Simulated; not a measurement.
# C2H4Br2F2, PBEsol: a self-consistent calculation at fixed positions

Program: an electronic-structure code (development build), plane waves with its own PAW datasets. The cell is a known structure type with other elements put in, then strained and with its atoms displaced. It was generated, and needn't be a real material.

## Input

Lengths are in Å, energies in eV and positions fractional. Keys for the starting density, mixing and convergence are left out.

```yaml
crystal:
  lattice:
    - [6.890805, -0.029781, -0.098433]
    - [-0.018252, 4.17133, 0.061922]
    - [-1.666443, 0.078104, 4.943456]
  atoms:
    - { symbol: C, position: [0.190472, 0.86203, 0.351652] }
    - { symbol: C, position: [0.805139, 0.362382, 0.650046] }
    - { symbol: H, position: [0.154245, 0.619743, 0.297829] }
    - { symbol: H, position: [0.851572, 0.107151, 0.709365] }
    - { symbol: H, position: [0.265362, 0.892273, 0.575307] }
    - { symbol: H, position: [0.737375, 0.398032, 0.428332] }
    - { symbol: Br, position: [0.367192, 0.994188, 0.165387] }
    - { symbol: Br, position: [0.635902, 0.493881, 0.833475] }
    - { symbol: F, position: [0.012465, 0.044442, 0.260798] }
    - { symbol: F, position: [0.987201, 0.548132, 0.737208] }
kpoints:
  mp_grid: { grid: [3, 4, 4], shift: [0.0, 0.5, 0.5] }
magnetization:
  spin_polarized: false
scf:
  occupations: { method: fermi_dirac, width: 0.0257 }
  lower_state_search: "off"
hamiltonian:
  pseudopotentials: { kind: paw }
  xc: pbesol
basis:
  ecutwfc: 420
```

## Result

- Free energy: -7629.1065 eV per cell, -762.9107 eV per atom (its zero depends on the PAW datasets)
- Energy extrapolated to zero smearing: -7629.1065 eV per cell
- Valence electrons: 40
- k-points at the start of the run: 24
- Spin: not polarised

Electrons near each atom are the smooth valence density's integral over a sphere (radii in Å: C 1.06, H 0.66, Br 1.40, F 0.96). The spheres may overlap, only waves up to 11 Å⁻¹ are summed, and the values aren't ionic charges.

| Atom | Electrons |
|---|---|
| C 1 | 4.70 |
| C 2 | 4.59 |
| H 3 | 0.91 |
| H 4 | 0.84 |
| H 5 | 0.84 |
| H 6 | 0.86 |
| Br 7 | 6.28 |
| Br 8 | 6.31 |
| F 9 | 6.80 |
| F 10 | 6.78 |

Long-wave Fourier components of the smooth valence density, as its integral over the cell times exp(-iG·r), in electrons:

| h k l | d, Å | Re | Im |
|---|---|---|---|
| 1 0 0 | 6.498 | 8.88 | 0.09 |
| 0 0 1 | 4.918 | -1.58 | 0.06 |
| 1 0 -1 | 4.756 | 6.93 | 0.00 |
| 0 1 0 | 4.170 | 0.05 | 0.20 |
| 1 1 0 | 3.512 | 5.30 | -9.31 |
| 1 -1 0 | 3.507 | -5.21 | -9.66 |
| 1 0 1 | 3.413 | -13.8 | 0.04 |
| 2 0 -1 | 3.255 | 2.02 | 0.27 |
| 2 0 0 | 3.249 | 4.87 | -0.02 |
| 0 1 1 | 3.227 | 0.55 | -17.3 |
| 1 -1 -1 | 3.179 | 1.04 | 7.42 |
| 0 1 -1 | 3.136 | -0.29 | 16.6 |
| 1 1 -1 | 3.094 | -1.08 | 7.37 |
| 1 1 1 | 2.668 | -4.09 | -6.91 |

This state isn't known to be the ground state.
